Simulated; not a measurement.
# Ge3Ta, r2SCAN: a self-consistent calculation at fixed positions

Program: an electronic-structure code (development build), plane waves with its own PAW datasets. The cell is a known structure type with other elements put in, at an estimated volume. It was generated, and needn't be a real material.

## Input

Lengths are in Å, energies in eV and positions fractional. Keys for the starting density, mixing and convergence are left out.

```yaml
crystal:
  lattice:
    - [0.0, 3.763047, 0.0]
    - [3.763047, 0.0, 0.0]
    - [1.881524, 1.881524, -4.438211]
  atoms:
    - { symbol: Ge, position: [0.5, 0.5, 0.0] }
    - { symbol: Ta, position: [0.0, 0.0, 0.0] }
    - { symbol: Ge, position: [0.75, 0.25, 0.5] }
    - { symbol: Ge, position: [0.25, 0.75, 0.5] }
kpoints:
  mp_grid: { grid: [5, 5, 4], shift: [0.5, 0.5, 0.5] }
magnetization:
  spin_polarized: false
scf:
  occupations: { method: fermi_dirac }
  lower_state_search: "off"
hamiltonian:
  pseudopotentials: { kind: paw }
  xc: r2scan
basis:
  ecutwfc: 500
```

## Result

- Free energy: -22851.4419 eV per cell, -5712.8605 eV per atom (its zero depends on the PAW datasets)
- Energy extrapolated to zero smearing: -22851.4008 eV per cell
- Valence electrons: 55
- k-points at the start of the run: 30
- Spin: not polarised

Electrons near each atom are the smooth valence density's integral over a sphere (radii in Å: Ge 1.40, Ta 1.40). The spheres may overlap, only waves up to 11 Å⁻¹ are summed, and the values aren't ionic charges.

| Atom | Electrons |
|---|---|
| Ge 1 | 13.25 |
| Ta 2 | 11.21 |
| Ge 3 | 13.16 |
| Ge 4 | 13.16 |

Long-wave Fourier components of the smooth valence density, as its integral over the cell times exp(-iG·r), in electrons:

| h k l | d, Å | Re | Im |
|---|---|---|---|
| 0 0 1 | 4.438 | -2.24 | 0.00 |
| 0 1 1 | 3.465 | -2.80 | 0.00 |
| 1 0 1 | 3.465 | -2.80 | 0.00 |
| 0 1 0 | 3.465 | -2.80 | 0.00 |
| 1 0 0 | 3.465 | -2.80 | 0.00 |
| 1 1 1 | 2.661 | -3.46 | 0.00 |
| 1 -1 0 | 2.661 | -3.47 | 0.00 |
| 0 1 2 | 2.326 | -3.75 | 0.00 |
| 0 1 -1 | 2.326 | -3.75 | 0.00 |
| 1 0 2 | 2.326 | -3.75 | 0.00 |
| 1 0 -1 | 2.326 | -3.75 | 0.00 |
| 1 1 0 | 2.282 | 28.6 | 0.00 |
| 1 1 2 | 2.282 | 28.6 | 0.00 |
| 1 -1 1 | 2.282 | 28.6 | 0.00 |

This state isn't known to be the ground state.
